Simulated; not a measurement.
# TaGd3, PBE: a self-consistent calculation at fixed positions

Program: an electronic-structure code (development build), plane waves with its own PAW datasets. The cell is a known structure type with other elements put in, at an estimated volume. It was generated, and needn't be a real material.

## Input

Lengths are in Å, energies in eV and positions fractional. Keys for the starting density, mixing and convergence are left out.

```yaml
crystal:
  lattice:
    - [0.0, 4.31876233, 0.0]
    - [4.31876233, 0.0, 0.0]
    - [2.15938116, 2.15938116, -4.95133162]
  atoms:
    - { symbol: Ta, position: [0.0, 0.0, 0.0] }
    - { symbol: Gd, position: [0.75, 0.25, 0.5] }
    - { symbol: Gd, position: [0.25, 0.75, 0.5] }
    - { symbol: Gd, position: [0.5, 0.5, 0.0] }
kpoints:
  mp_grid: { grid: [5, 5, 4], shift: [0.0, 0.0, 0.0] }
magnetization:
  spin_polarized: true
scf:
  occupations: { method: fermi_dirac, width: 0.0208 }
hamiltonian:
  pseudopotentials: { kind: paw }
  xc: pbe
basis:
  ecutwfc: 420
```

## Result

- Free energy: -37926.8367 eV per cell, -9481.7092 eV per atom (its zero depends on the PAW datasets)
- Energy extrapolated to zero smearing: -37926.8329 eV per cell
- Valence electrons: 67
- k-points at the start of the run: 33
- Spin: collinear
- Total spin moment of the cell: about 6.6 μB

Electrons near each atom are the smooth valence density's integral over a sphere (radii in Å: Ta 1.40, Gd 1.40). The spheres may overlap, only waves up to 11 Å⁻¹ are summed, and the values aren't ionic charges. The spin moments are the program's own, from other spheres that don't overlap.

| Atom | Electrons | Spin moment, μB |
|---|---|---|
| Ta 1 | 11.14 | -0.26 |
| Gd 2 | 16.04 | 7.00 |
| Gd 3 | 16.04 | 7.00 |
| Gd 4 | 16.06 | -7.10 |

Long-wave Fourier components of the smooth valence density, as its integral over the cell times exp(-iG·r), in electrons:

| h k l | d, Å | Re | Im |
|---|---|---|---|
| 0 0 1 | 4.951 | -4.37 | 0.00 |
| 0 1 1 | 3.959 | -4.17 | 0.00 |
| 1 0 1 | 3.959 | -4.17 | 0.00 |
| 0 1 0 | 3.959 | -4.18 | 0.00 |
| 1 0 0 | 3.959 | -4.18 | 0.00 |
| 1 1 1 | 3.054 | -3.91 | 0.00 |
| 1 -1 0 | 3.054 | -3.91 | 0.00 |
| 0 1 2 | 2.623 | -3.78 | 0.00 |
| 0 1 -1 | 2.623 | -3.78 | 0.00 |
| 1 0 2 | 2.623 | -3.78 | 0.00 |
| 1 0 -1 | 2.623 | -3.78 | 0.00 |
| 1 1 0 | 2.599 | 32.5 | 0.00 |
| 1 1 2 | 2.599 | 32.5 | 0.00 |
| 1 -1 1 | 2.599 | 32.5 | 0.00 |

This state isn't known to be the ground state.
